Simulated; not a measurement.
# In8, HSE06: a self-consistent calculation at fixed positions

Program: an electronic-structure code (development build), plane waves with its own PAW datasets. The cell is strained, with displaced atoms. It was generated, and needn't be a real material.

## Input

Lengths are in Å, energies in eV and positions fractional. Keys for the starting density, mixing and convergence are left out.

```yaml
crystal:
  lattice:
    - [-0.004449, -3.278791, 5.000086]
    - [6.461307, 0.005662, -0.002127]
    - [3.231867, 3.13526, 4.902818]
  atoms:
    - { symbol: In, position: [0.005479, 0.014957, 0.016746] }
    - { symbol: In, position: [0.027786, 0.537651, 0.960312] }
    - { symbol: In, position: [0.030154, 0.983065, 0.493372] }
    - { symbol: In, position: [0.497318, 0.248665, 0.528736] }
    - { symbol: In, position: [0.009988, 0.473805, 0.51078] }
    - { symbol: In, position: [0.512305, 0.767208, 0.49985] }
    - { symbol: In, position: [0.506224, 0.230817, 0.013463] }
    - { symbol: In, position: [0.509683, 0.777532, 0.002038] }
kpoints:
  mp_grid: { grid: [2, 2, 2], shift: [0, 0, 0] }
magnetization:
  spin_polarized: false
scf:
  occupations: { method: cold, width: 0.1166 }
hamiltonian:
  pseudopotentials: { kind: paw }
  xc: hse06
basis:
  ecutwfc: 420
```

## Result

The hybrid ran on the mesh above. Its free energy and density were then corrected to a 4×3×4 mesh, by adding the change that a PBE run showed between the two meshes.

- Free energy: -44813.5322 eV per cell, -5601.6915 eV per atom (its zero depends on the PAW datasets)
- Valence electrons: 104
- k-points at the start of the run: 8
- Spin: not polarised

Electrons near each atom are the smooth valence density's integral over a sphere (radii in Å: In 1.40). The spheres may overlap, only waves up to 11 Å⁻¹ are summed, and the values aren't ionic charges.

| Atom | Electrons |
|---|---|
| In 1 | 11.41 |
| In 2 | 11.38 |
| In 3 | 11.41 |
| In 4 | 11.38 |
| In 5 | 11.38 |
| In 6 | 11.41 |
| In 7 | 11.41 |
| In 8 | 11.39 |

Long-wave Fourier components of the smooth valence density, as its integral over the cell times exp(-iG·r), in electrons:

| h k l | d, Å | Re | Im |
|---|---|---|---|
| 0 1 1 | 5.522 | 2.92 | -3.09 |
| 0 1 0 | 5.517 | 4.73 | 0.75 |
| 1 0 0 | 5.455 | -0.32 | -3.20 |
| 0 0 1 | 5.309 | -0.22 | 2.64 |
| 1 0 1 | 4.950 | 0.01 | 1.76 |
| 1 -1 0 | 4.376 | -3.03 | -0.60 |
| 1 1 1 | 4.370 | -2.21 | 0.30 |
| 1 -1 -1 | 3.526 | -2.65 | 4.27 |
| 1 1 0 | 3.520 | -3.80 | 1.09 |
| 1 -1 1 | 3.245 | -0.82 | -3.07 |
| 1 1 2 | 3.245 | -0.60 | -3.18 |
| 0 2 1 | 3.231 | 0.31 | -9.62 |
| 1 0 -1 | 3.204 | -0.67 | 0.03 |
| 0 1 2 | 3.105 | -0.93 | -2.81 |

This state isn't known to be the ground state.
